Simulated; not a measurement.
# Cu8Cl8O4, PBE +U: a self-consistent calculation at fixed positions

Program: an electronic-structure code (development build), plane waves with its own PAW datasets. The cell matches entry 9004694 of the Crystallography Open Database, at 1.014 times its volume per atom. It carries a charge of +2 e.

## Input

Lengths are in Å, energies in eV and positions fractional. Keys for the starting density, mixing and convergence are left out.

```yaml
crystal:
  lattice:
    - [0.0, 9.64181516, 9.74539769]
    - [3.75202834, 0.0, 4.87269885]
    - [3.75202834, 4.82090758, 0.0]
  atoms:
    - { symbol: Cu, position: [0.25, 0.5, 0.5] }
    - { symbol: Cu, position: [0.75, 0.5, 0.5] }
    - { symbol: Cu, position: [0.25, 0.5, 0.0] }
    - { symbol: Cu, position: [0.75, 0.5, 0.0] }
    - { symbol: Cu, position: [0.0, 0.5, 0.5] }
    - { symbol: Cu, position: [0.5, 0.5, 0.5] }
    - { symbol: Cu, position: [0.25, 0.0, 0.5] }
    - { symbol: Cu, position: [0.75, 0.0, 0.5] }
    - { symbol: Cl, position: [0.162155, 0.32431, 0.92569] }
    - { symbol: Cl, position: [0.662155, 0.32431, 0.92569] }
    - { symbol: Cl, position: [0.462845, 0.92569, 0.32431] }
    - { symbol: Cl, position: [0.962845, 0.92569, 0.32431] }
    - { symbol: Cl, position: [0.337845, 0.67569, 0.07431] }
    - { symbol: Cl, position: [0.837845, 0.67569, 0.07431] }
    - { symbol: Cl, position: [0.037155, 0.07431, 0.67569] }
    - { symbol: Cl, position: [0.537155, 0.07431, 0.67569] }
    - { symbol: O, position: [0.3125, 0.625, 0.625] }
    - { symbol: O, position: [0.8125, 0.625, 0.625] }
    - { symbol: O, position: [0.1875, 0.375, 0.375] }
    - { symbol: O, position: [0.6875, 0.375, 0.375] }
kpoints:
  mp_grid: { grid: [2, 4, 4], shift: [0.5, 0.5, 0.0] }
magnetization:
  spin_polarized: true
scf:
  occupations: { method: fermi_dirac }
hamiltonian:
  pseudopotentials: { kind: paw }
  xc: pbe
  hubbard:
    projectors: all-electron-ortho-atomic
    sites: [{ species: Cu, l: d, u_eff: 5.97 }]
total_charge: 2
basis:
  ecutwfc: 420
```

## Result

- Free energy: -63910.3925 eV per cell, -3195.5196 eV per atom (its zero depends on the PAW datasets)
- Energy extrapolated to zero smearing: -63910.2546 eV per cell
- Valence electrons: 230
- k-points at the start of the run: 16
- Spin: collinear

Electrons near each atom are the smooth valence density's integral over a sphere (radii in Å: Cu 1.40, Cl 1.28, O 0.95). The spheres may overlap, only waves up to 11 Å⁻¹ are summed, and the values aren't ionic charges. The spin moments are the program's own, from other spheres that don't overlap.

| Atom | Electrons | Spin moment, μB |
|---|---|---|
| Cu 1 | 18.65 | 0.50 |
| Cu 2 | 18.65 | 0.50 |
| Cu 3 | 18.65 | 0.50 |
| Cu 4 | 18.65 | 0.50 |
| Cu 5 | 18.65 | -0.50 |
| Cu 6 | 18.65 | -0.50 |
| Cu 7 | 18.65 | -0.50 |
| Cu 8 | 18.65 | -0.50 |
| Cl 9 | 6.14 | 0.08 |
| Cl 10 | 6.14 | 0.08 |
| Cl 11 | 6.14 | -0.08 |
| Cl 12 | 6.14 | -0.08 |
| Cl 13 | 6.14 | 0.08 |
| Cl 14 | 6.14 | 0.08 |
| Cl 15 | 6.14 | -0.08 |
| Cl 16 | 6.14 | -0.08 |
| O 17 | 5.60 | 0.00 |
| O 18 | 5.60 | 0.00 |
| O 19 | 5.60 | 0.00 |
| O 20 | 5.60 | 0.00 |

Long-wave Fourier components of the smooth valence density, as the integral over the cell of the density times exp(-iG·r), in electrons:

| h k l | d, Å | Re | Im |
|---|---|---|---|
| 0 1 0 | 5.061 | -73.2 | 0.00 |
| 2 1 1 | 5.061 | 73.2 | 0.00 |
| 0 0 1 | 5.061 | -73.2 | 0.00 |
| 2 0 0 | 5.061 | -73.2 | 0.00 |
| 0 1 -1 | 3.427 | -7.46 | 0.00 |
| 4 1 1 | 3.427 | 7.46 | 0.00 |
| 2 2 1 | 2.973 | 4.50 | 0.00 |
| 2 0 -1 | 2.973 | -4.50 | 0.00 |
| 2 1 2 | 2.961 | -44.6 | 0.00 |
| 2 -1 0 | 2.961 | 44.6 | 0.00 |
| 2 2 0 | 2.848 | -29.8 | 0.00 |
| 4 2 1 | 2.848 | -29.8 | 0.00 |
| 2 1 -1 | 2.848 | 29.8 | 0.00 |
| 4 1 0 | 2.848 | -29.8 | 0.00 |

This state isn't known to be the ground state.
